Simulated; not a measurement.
# Pd4As4Se4, r2SCAN: a self-consistent calculation at fixed positions

Program: an electronic-structure code (development build), plane waves with its own PAW datasets. The cell is disordered. It was generated, and needn't be a real material.

## Input

Lengths are in Å, energies in eV and positions fractional. Keys for the starting density, mixing and convergence are left out.

```yaml
crystal:
  lattice:
    - [6.234875, 0.305657, -0.681833]
    - [0.238344, 6.108669, -0.679795]
    - [0.718582, 1.141643, 5.935942]
  atoms:
    - { symbol: Pd, position: [0.999487, 0.796606, 0.28963] }
    - { symbol: Pd, position: [0.817652, 0.246417, 0.236609] }
    - { symbol: Pd, position: [0.65358, 0.611665, 0.516997] }
    - { symbol: Pd, position: [0.241416, 0.748832, 0.697459] }
    - { symbol: As, position: [0.107212, 0.396844, 0.502506] }
    - { symbol: As, position: [0.875921, 0.643227, 0.915501] }
    - { symbol: As, position: [0.59453, 0.04626, 0.575337] }
    - { symbol: As, position: [0.221117, 0.277512, 0.905847] }
    - { symbol: Se, position: [0.598039, 0.969941, 0.006272] }
    - { symbol: Se, position: [0.296178, 0.07392, 0.295114] }
    - { symbol: Se, position: [0.410757, 0.466533, 0.205332] }
    - { symbol: Se, position: [0.823559, 0.264639, 0.790356] }
kpoints:
  mp_grid: { grid: [3, 3, 3], shift: [0.5, 0.0, 0.0] }
magnetization:
  spin_polarized: false
scf:
  occupations: { method: fermi_dirac }
  lower_state_search: "off"
hamiltonian:
  pseudopotentials: { kind: paw }
  xc: r2scan
basis:
  ecutwfc: 500
```

## Result

- Free energy: -69308.9790 eV per cell, -5775.7482 eV per atom (its zero depends on the PAW datasets)
- Energy extrapolated to zero smearing: -69308.8626 eV per cell
- Valence electrons: 196
- k-points at the start of the run: 14
- Spin: not polarised

Electrons near each atom are the smooth valence density's integral over a sphere (radii in Å: Pd 1.40, As 1.40, Se 1.40). The spheres may overlap, only waves up to 11 Å⁻¹ are summed, and the values aren't ionic charges.

| Atom | Electrons |
|---|---|
| Pd 1 | 17.15 |
| Pd 2 | 17.19 |
| Pd 3 | 17.17 |
| Pd 4 | 17.07 |
| As 5 | 14.06 |
| As 6 | 13.90 |
| As 7 | 13.98 |
| As 8 | 13.94 |
| Se 9 | 15.02 |
| Se 10 | 15.13 |
| Se 11 | 15.00 |
| Se 12 | 15.17 |

Long-wave Fourier components of the smooth valence density, as the integral over the cell of the density times exp(-iG·r), in electrons:

| h k l | d, Å | Re | Im |
|---|---|---|---|
| 1 0 0 | 6.248 | 4.16 | 7.02 |
| 0 1 0 | 6.101 | -4.32 | -9.68 |
| 0 0 1 | 6.066 | -8.57 | -8.39 |
| 1 1 0 | 4.595 | -13.8 | 3.94 |
| 0 1 1 | 4.488 | -0.89 | -16.2 |
| 1 0 1 | 4.379 | -2.27 | 6.18 |
| 1 0 -1 | 4.326 | 6.94 | 3.67 |
| 1 -1 0 | 4.167 | -17.5 | 1.23 |
| 0 1 -1 | 4.136 | 14.2 | -3.75 |
| 1 1 1 | 3.793 | 1.25 | 1.89 |
| 1 1 -1 | 3.544 | -16.9 | 19.0 |
| 1 -1 -1 | 3.513 | 17.7 | 25.8 |
| 1 -1 1 | 3.361 | -11.7 | -22.6 |
| 2 0 0 | 3.124 | -22.9 | -1.92 |

This state isn't known to be the ground state.
